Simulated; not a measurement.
# AsTb2, r2SCAN: a self-consistent calculation at fixed positions

Program: an electronic-structure code (development build), plane waves with its own PAW datasets. The system is an isolated atom, molecule or cluster in a periodic box.

## Input

Lengths are in Å, energies in eV and positions fractional. Keys for the starting density, mixing and convergence are left out.

```yaml
crystal:
  lattice:
    - [12.371678, 0.0, 0.0]
    - [0.0, 12.371678, 0.0]
    - [0.0, 0.0, 12.371678]
  atoms:
    - { symbol: As, position: [0.5, 0.5, 0.5] }
    - { symbol: Tb, position: [0.499996675, 0.308049967, 0.665632527], spin: 6 }
    - { symbol: Tb, position: [0.666232038, 0.595977896, 0.665632527], spin: 6 }
kpoints:
  mp_grid: { grid: [1, 1, 1], shift: [0.0, 0.0, 0.0] }
magnetization:
  spin_polarized: true
scf:
  occupations: { method: fermi_dirac }
hamiltonian:
  pseudopotentials: { kind: paw }
  xc: r2scan
basis:
  ecutwfc: 500
```

## Result

- Free energy: -24772.6998 eV per cell, -8257.5666 eV per atom (its zero depends on the PAW datasets)
- Energy extrapolated to zero smearing: -24772.5995 eV per cell
- Valence electrons: 53
- k-points at the start of the run: 1
- Spin: collinear
- Total spin moment of the cell: about 12.8 μB

Electrons near each atom are the smooth valence density's integral over a sphere (radii in Å: As 1.40, Tb 1.40). The spheres may overlap, only waves up to 11 Å⁻¹ are summed, and the values aren't ionic charges. The spin moments are the program's own, from other spheres that don't overlap.

| Atom | Electrons | Spin moment, μB |
|---|---|---|
| As 1 | 13.74 | 0.27 |
| Tb 2 | 16.61 | 5.65 |
| Tb 3 | 16.61 | 5.65 |

Long-wave Fourier components of the smooth valence density, as its integral over the cell times exp(-iG·r), in electrons:

| h k l | d, Å | Re | Im |
|---|---|---|---|
| 0 0 1 | 12.372 | -33.3 | 31.0 |
| 0 1 0 | 12.372 | -36.4 | -6.63 |
| 1 0 0 | 12.372 | -42.1 | 15.6 |
| 0 1 1 | 8.748 | 30.5 | -14.5 |
| 0 1 -1 | 8.748 | 19.5 | 21.0 |
| 1 0 1 | 8.748 | 14.9 | -30.1 |
| 1 0 -1 | 8.748 | 40.7 | 14.9 |
| 1 1 0 | 8.748 | 19.7 | -1.15 |
| 1 -1 0 | 8.748 | 36.4 | -23.6 |
| 1 1 1 | 7.143 | -15.8 | 4.83 |
| 1 1 -1 | 7.143 | -17.6 | -3.71 |
| 1 -1 1 | 7.143 | -5.24 | 29.8 |
| 1 -1 -1 | 7.143 | -44.4 | -6.70 |
| 0 0 2 | 6.186 | -2.05 | -28.3 |

This state isn't known to be the ground state.
